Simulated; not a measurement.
# GaSb, RPBE: a self-consistent calculation at fixed positions

Program: an electronic-structure code (development build), plane waves with its own PAW datasets. The cell is a known structure type with other elements put in, at an estimated volume, with no exact symmetry. It was generated, and needn't be a real material.

## Input

Lengths are in Å, energies in eV and positions fractional. Keys for the starting density, mixing and convergence are left out.

```yaml
crystal:
  lattice:
    - [-0.10836166, 3.19001598, 3.04472293]
    - [2.9874307, -0.01101603, 2.94737729]
    - [3.01666118, 3.12190082, -0.04024651]
  atoms:
    - { symbol: Ga, position: [0.008762, 0.042533, 0.91375] }
    - { symbol: Sb, position: [0.241141, 0.242361, 0.210512] }
kpoints:
  mp_grid: { grid: [5, 5, 5], shift: [0.5, 0.0, 0.0] }
magnetization:
  spin_polarized: false
scf:
  occupations: { method: fermi_dirac, width: 0.1101 }
  lower_state_search: "off"
hamiltonian:
  pseudopotentials: { kind: paw }
  xc: rpbe
basis:
  ecutwfc: 420
```

## Result

- Free energy: -10281.8927 eV per cell, -5140.9463 eV per atom (its zero depends on the PAW datasets)
- Energy extrapolated to zero smearing: -10281.8891 eV per cell
- Valence electrons: 28
- k-points at the start of the run: 63
- Spin: not polarised

Electrons near each atom are the smooth valence density's integral over a sphere (radii in Å: Ga 1.40, Sb 1.40). The spheres may overlap, only waves up to 11 Å⁻¹ are summed, and the values aren't ionic charges.

| Atom | Electrons |
|---|---|
| Ga 1 | 12.08 |
| Sb 2 | 13.23 |

Long-wave Fourier components of the smooth valence density, as its integral over the cell times exp(-iG·r), in electrons:

| h k l | d, Å | Re | Im |
|---|---|---|---|
| 1 0 0 | 3.658 | 10.5 | -10.8 |
| 0 0 1 | 3.554 | 11.0 | -4.74 |
| 0 1 0 | 3.504 | 9.92 | -12.5 |
| 1 1 1 | 3.488 | 6.12 | 11.5 |
| 1 0 1 | 3.160 | -0.61 | 1.57 |
| 0 1 1 | 3.053 | 0.18 | -0.15 |
| 1 1 0 | 3.014 | -0.26 | -3.79 |
| 1 -1 0 | 2.224 | 14.0 | 1.63 |
| 2 1 1 | 2.200 | 13.3 | 3.79 |
| 1 0 -1 | 2.195 | 12.5 | -5.44 |
| 1 1 2 | 2.169 | 10.6 | 8.65 |
| 0 1 -1 | 2.162 | 11.3 | -6.59 |
| 1 2 1 | 2.098 | 12.9 | 2.04 |
| 2 0 1 | 1.923 | 4.13 | 7.97 |

This state isn't known to be the ground state.
